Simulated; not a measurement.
# La2Zn2, PBEsol +U with spin-orbit coupling: a self-consistent calculation at fixed positions

Program: an electronic-structure code (development build), plane waves with its own PAW datasets. The cell is strained, with displaced atoms. It was generated, and needn't be a real material.

## Input

Lengths are in Å, energies in eV and positions fractional. Keys for the starting density, mixing and convergence are left out.

```yaml
crystal:
  lattice:
    - [3.768533, -0.050251, -3.91621]
    - [0.025505, 3.658844, 0.075756]
    - [3.718247, 0.101261, 3.865924]
  atoms:
    - { symbol: La, position: [0.980339, 0.997649, 0.028052] }
    - { symbol: La, position: [0.495773, 0.944123, 0.525893] }
    - { symbol: Zn, position: [0.975187, 0.437805, 0.471854] }
    - { symbol: Zn, position: [0.475296, 0.459457, 0.972309] }
kpoints:
  mp_grid: { grid: [4, 5, 4], shift: [0.0, 0.0, 0.0] }
magnetization:
  noncollinear: true
  spin_orbit: true
scf:
  occupations: { method: fermi_dirac }
hamiltonian:
  pseudopotentials: { kind: paw_fr }
  xc: pbesol
  hubbard:
    projectors: all-electron-ortho-atomic
    sites: [{ species: Zn, l: d, u_eff: 2.52 }]
basis:
  ecutwfc: 420
```

## Result

- Free energy: -18895.6480 eV per cell, -4723.9120 eV per atom (its zero depends on the PAW datasets)
- Energy extrapolated to zero smearing: -18895.5775 eV per cell
- Valence electrons: 46
- k-points at the start of the run: 42
- Spin: spinor wavefunctions, with every site's spin moment under 0.01 μB

Electrons near each atom are the smooth valence density's integral over a sphere (radii in Å: La 1.40, Zn 1.40). The spheres may overlap, only waves up to 11 Å⁻¹ are summed, and the values aren't ionic charges.

| Atom | Electrons |
|---|---|
| La 1 | 8.24 |
| La 2 | 8.23 |
| Zn 3 | 11.23 |
| Zn 4 | 11.22 |

Eigenvalues of the Hubbard occupation matrices (spin and orbital together):

- Zn 3 3d: 0.99 0.99 0.99 0.99 0.99 0.99 1.00 1.00 1.00 1.00
- Zn 4 3d: 0.99 0.99 0.99 0.99 0.99 0.99 1.00 1.00 1.00 1.00

Long-wave Fourier components of the smooth valence density, as its integral over the cell times exp(-iG·r), in electrons:

| h k l | d, Å | Re | Im |
|---|---|---|---|
| 1 0 0 | 5.430 | -0.06 | 0.76 |
| 0 0 1 | 5.357 | -0.01 | -0.13 |
| 1 0 -1 | 3.888 | -8.03 | 3.21 |
| 1 0 1 | 3.743 | -6.95 | -7.23 |
| 0 1 0 | 3.656 | -7.37 | -4.02 |
| 0 1 1 | 3.075 | -0.55 | -0.38 |
| 1 -1 0 | 3.058 | 0.38 | 2.88 |
| 1 1 0 | 3.008 | 0.79 | -1.96 |
| 0 1 -1 | 2.968 | 0.27 | -0.06 |
| 1 -1 -1 | 2.719 | 21.3 | -4.95 |
| 2 0 0 | 2.715 | 21.5 | 5.83 |
| 0 0 2 | 2.678 | 20.7 | 3.33 |
| 1 1 1 | 2.634 | 18.4 | 10.0 |
| 1 1 -1 | 2.612 | 20.2 | 7.07 |

This state isn't known to be the ground state.
